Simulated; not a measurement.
# Ge2Pt2Y2, r2SCAN: a self-consistent calculation at fixed positions

Program: an electronic-structure code (development build), plane waves with its own PAW datasets. The cell is a known structure type with other elements put in, then strained and with its atoms displaced. It was generated, and needn't be a real material.

## Input

Lengths are in Å, energies in eV and positions fractional. Keys for the starting density, mixing and convergence are left out.

```yaml
crystal:
  lattice:
    - [2.160451, 3.790926, -0.034966]
    - [-2.174823, 3.799224, -0.0357]
    - [0.001217, -0.067615, 7.373731]
  atoms:
    - { symbol: Ge, position: [0.355482, 0.329794, 0.849597] }
    - { symbol: Ge, position: [0.614361, 0.623638, 0.307775] }
    - { symbol: Pt, position: [0.324711, 0.35804, 0.236838] }
    - { symbol: Pt, position: [0.682582, 0.726224, 0.759494] }
    - { symbol: "Y", position: [0.909127, 0.054063, 0.032185] }
    - { symbol: "Y", position: [0.068688, 0.966323, 0.534763] }
kpoints:
  mp_grid: { grid: [5, 5, 3], shift: [0.5, 0.0, 0.5] }
magnetization:
  spin_polarized: false
scf:
  occupations: { method: fermi_dirac, width: 0.0553 }
  lower_state_search: "off"
hamiltonian:
  pseudopotentials: { kind: paw }
  xc: r2scan
basis:
  ecutwfc: 500
```

## Result

- Free energy: -41403.3604 eV per cell, -6900.5601 eV per atom (its zero depends on the PAW datasets)
- Energy extrapolated to zero smearing: -41403.3383 eV per cell
- Valence electrons: 86
- k-points at the start of the run: 38
- Spin: not polarised

Electrons near each atom are the smooth valence density's integral over a sphere (radii in Å: Ge 1.40, Pt 1.40, Y 1.40). The spheres may overlap, only waves up to 11 Å⁻¹ are summed, and the values aren't ionic charges.

| Atom | Electrons |
|---|---|
| Ge 1 | 13.31 |
| Ge 2 | 13.47 |
| Pt 3 | 17.28 |
| Pt 4 | 17.17 |
| Y 5 | 9.06 |
| Y 6 | 8.85 |

Long-wave Fourier components of the smooth valence density, as the integral over the cell of the density times exp(-iG·r), in electrons:

| h k l | d, Å | Re | Im |
|---|---|---|---|
| 0 0 1 | 7.373 | 5.40 | -1.44 |
| 1 1 0 | 3.795 | -6.95 | 4.11 |
| 0 1 0 | 3.771 | -10.5 | 0.05 |
| 1 0 0 | 3.758 | -14.7 | -0.29 |
| 0 0 2 | 3.686 | -25.0 | 11.5 |
| 1 1 -1 | 3.400 | -4.33 | 21.7 |
| 0 1 -1 | 3.370 | 6.64 | -19.9 |
| 1 0 -1 | 3.360 | 5.49 | -4.62 |
| 1 1 1 | 3.349 | -2.91 | 3.20 |
| 0 1 1 | 3.344 | -8.91 | -2.35 |
| 1 0 1 | 3.336 | -9.51 | 0.92 |
| 1 1 -2 | 2.669 | 20.3 | 7.50 |
| 0 1 -2 | 2.648 | 20.5 | 6.23 |
| 1 0 -2 | 2.643 | 21.4 | 10.8 |

This state isn't known to be the ground state.
